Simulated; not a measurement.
# YCo5, a composed functional: a self-consistent calculation at fixed positions

Program: an electronic-structure code (development build), plane waves with its own PAW datasets. The cell is strained, with displaced atoms. It was generated, and needn't be a real material.

## Input

Lengths are in Å, energies in eV and positions fractional. Keys for the starting density, mixing and convergence are left out.

```yaml
crystal:
  lattice:
    - [2.431985, 4.323574, -0.060046]
    - [-2.475451, 4.348669, 0.005814]
    - [-0.053351, -0.025364, 4.00943]
  atoms:
    - { symbol: "Y", position: [0.061044, 0.978433, 0.038416] }
    - { symbol: Co, position: [0.490687, 0.521581, 0.505007] }
    - { symbol: Co, position: [0.517956, 0.988951, 0.500132] }
    - { symbol: Co, position: [0.038461, 0.466777, 0.494459] }
    - { symbol: Co, position: [0.290824, 0.344515, 0.954161] }
    - { symbol: Co, position: [0.660073, 0.650227, 0.013436] }
kpoints:
  mp_grid: { grid: [4, 4, 5], shift: [0.5, 0.5, 0.0] }
magnetization:
  spin_polarized: false
scf:
  occupations: { method: methfessel_paxton, width: 0.0788 }
  lower_state_search: "off"
hamiltonian:
  pseudopotentials: { kind: paw }
  xc:
    exchange: { pbe: { weight: 1.0, kappa: 1.21, mu: 0.1269 } }
    correlation: lda
basis:
  ecutwfc: 420
```

## Result

- Free energy: -29433.5001 eV per cell, -4905.5834 eV per atom (its zero depends on the PAW datasets)
- Energy extrapolated to zero smearing: -29433.4993 eV per cell
- Valence electrons: 96
- k-points at the start of the run: 40
- Spin: not polarised

Electrons near each atom are the smooth valence density's integral over a sphere (radii in Å: Y 1.40, Co 1.39). The spheres may overlap, only waves up to 11 Å⁻¹ are summed, and the values aren't ionic charges.

| Atom | Electrons |
|---|---|
| Y 1 | 9.02 |
| Co 2 | 16.88 |
| Co 3 | 16.86 |
| Co 4 | 17.07 |
| Co 5 | 17.02 |
| Co 6 | 16.88 |

Long-wave Fourier components of the smooth valence density, as its integral over the cell times exp(-iG·r), in electrons:

| h k l | d, Å | Re | Im |
|---|---|---|---|
| 1 1 0 | 4.336 | -22.5 | -4.46 |
| 0 1 0 | 4.289 | -23.5 | 0.70 |
| 1 0 0 | 4.251 | -19.5 | -7.24 |
| 0 0 1 | 4.008 | -8.03 | 1.12 |
| 1 1 -1 | 2.962 | 8.82 | -1.47 |
| 1 0 -1 | 2.960 | 3.92 | 1.68 |
| 0 1 1 | 2.954 | 6.93 | -1.69 |
| 1 1 1 | 2.925 | 0.87 | -6.12 |
| 0 1 -1 | 2.904 | -0.83 | 3.38 |
| 1 0 1 | 2.874 | 11.3 | -2.85 |
| 1 2 0 | 2.502 | 15.0 | 7.84 |
| 2 1 0 | 2.479 | 13.4 | 6.33 |
| 1 -1 0 | 2.453 | 15.0 | 10.1 |
| 2 2 0 | 2.168 | 24.6 | -7.78 |

This state isn't known to be the ground state.
